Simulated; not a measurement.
# Fe2Ti2O6, r2SCANh: a self-consistent calculation at fixed positions

Program: an electronic-structure code (development build), plane waves with its own PAW datasets. The cell is a known structure type with other elements put in, then strained and with its atoms displaced. It was generated, and needn't be a real material.

## Input

Lengths are in Å, energies in eV and positions fractional. Keys for the starting density, mixing and convergence are left out.

```yaml
crystal:
  lattice:
    - [2.467836, 4.258322, 0.024751]
    - [-2.478647, 4.264563, 0.031828]
    - [-2.48153, 1.453541, 4.447313]
  atoms:
    - { symbol: Fe, position: [0.364759, 0.278536, 0.071243] }
    - { symbol: Fe, position: [0.640739, 0.713401, 0.956449] }
    - { symbol: Ti, position: [0.140484, 0.713927, 0.423004] }
    - { symbol: Ti, position: [0.876304, 0.280773, 0.570186] }
    - { symbol: O, position: [0.565803, 0.216036, 0.737946] }
    - { symbol: O, position: [0.225767, 0.825621, 0.723769] }
    - { symbol: O, position: [0.961288, 0.483294, 0.7424] }
    - { symbol: O, position: [0.44074, 0.772217, 0.262607] }
    - { symbol: O, position: [0.78372, 0.168646, 0.270601] }
    - { symbol: O, position: [0.047237, 0.522171, 0.265322] }
kpoints:
  mp_grid: { grid: [3, 3, 2], shift: [0, 0, 0] }
magnetization:
  spin_polarized: false
scf:
  occupations: { method: fermi_dirac }
hamiltonian:
  pseudopotentials: { kind: paw }
  xc: r2scanh
basis:
  ecutwfc: 500
```

## Result

The hybrid ran on the mesh above. Its free energy and density were then corrected to a 5×5×4 mesh, by adding the change that an r2SCAN run showed between the two meshes.

- Free energy: -17394.4149 eV per cell, -1739.4415 eV per atom (its zero depends on the PAW datasets)
- Valence electrons: 92
- k-points at the start of the run: 10
- Spin: not polarised

Electrons near each atom are the smooth valence density's integral over a sphere (radii in Å: Fe 1.40, Ti 1.40, O 0.95). The spheres may overlap, only waves up to 11 Å⁻¹ are summed, and the values aren't ionic charges.

| Atom | Electrons |
|---|---|
| Fe 1 | 15.88 |
| Fe 2 | 16.04 |
| Ti 3 | 13.06 |
| Ti 4 | 12.71 |
| O 5 | 5.85 |
| O 6 | 5.88 |
| O 7 | 5.85 |
| O 8 | 5.91 |
| O 9 | 5.89 |
| O 10 | 5.93 |

Long-wave Fourier components of the smooth valence density, as its integral over the cell times exp(-iG·r), in electrons:

| h k l | d, Å | Re | Im |
|---|---|---|---|
| 0 0 1 | 4.434 | 5.56 | -2.49 |
| 0 1 1 | 4.088 | -0.81 | 1.17 |
| 1 0 0 | 4.074 | -2.88 | -0.43 |
| 1 1 0 | 4.042 | -3.41 | -0.14 |
| 1 1 1 | 3.610 | -13.7 | 0.14 |
| 1 0 -1 | 3.588 | -16.2 | 0.13 |
| 0 1 0 | 3.586 | -11.8 | 0.13 |
| 0 1 2 | 2.638 | -24.7 | 1.12 |
| 1 0 1 | 2.630 | -27.8 | 2.42 |
| 1 1 -1 | 2.605 | -27.4 | -0.77 |
| 1 -1 -1 | 2.473 | 21.3 | 0.38 |
| 1 2 1 | 2.466 | 21.3 | -0.86 |
| 2 1 0 | 2.461 | 20.5 | -0.73 |
| 1 1 2 | 2.270 | -3.77 | -0.95 |

This state isn't known to be the ground state.
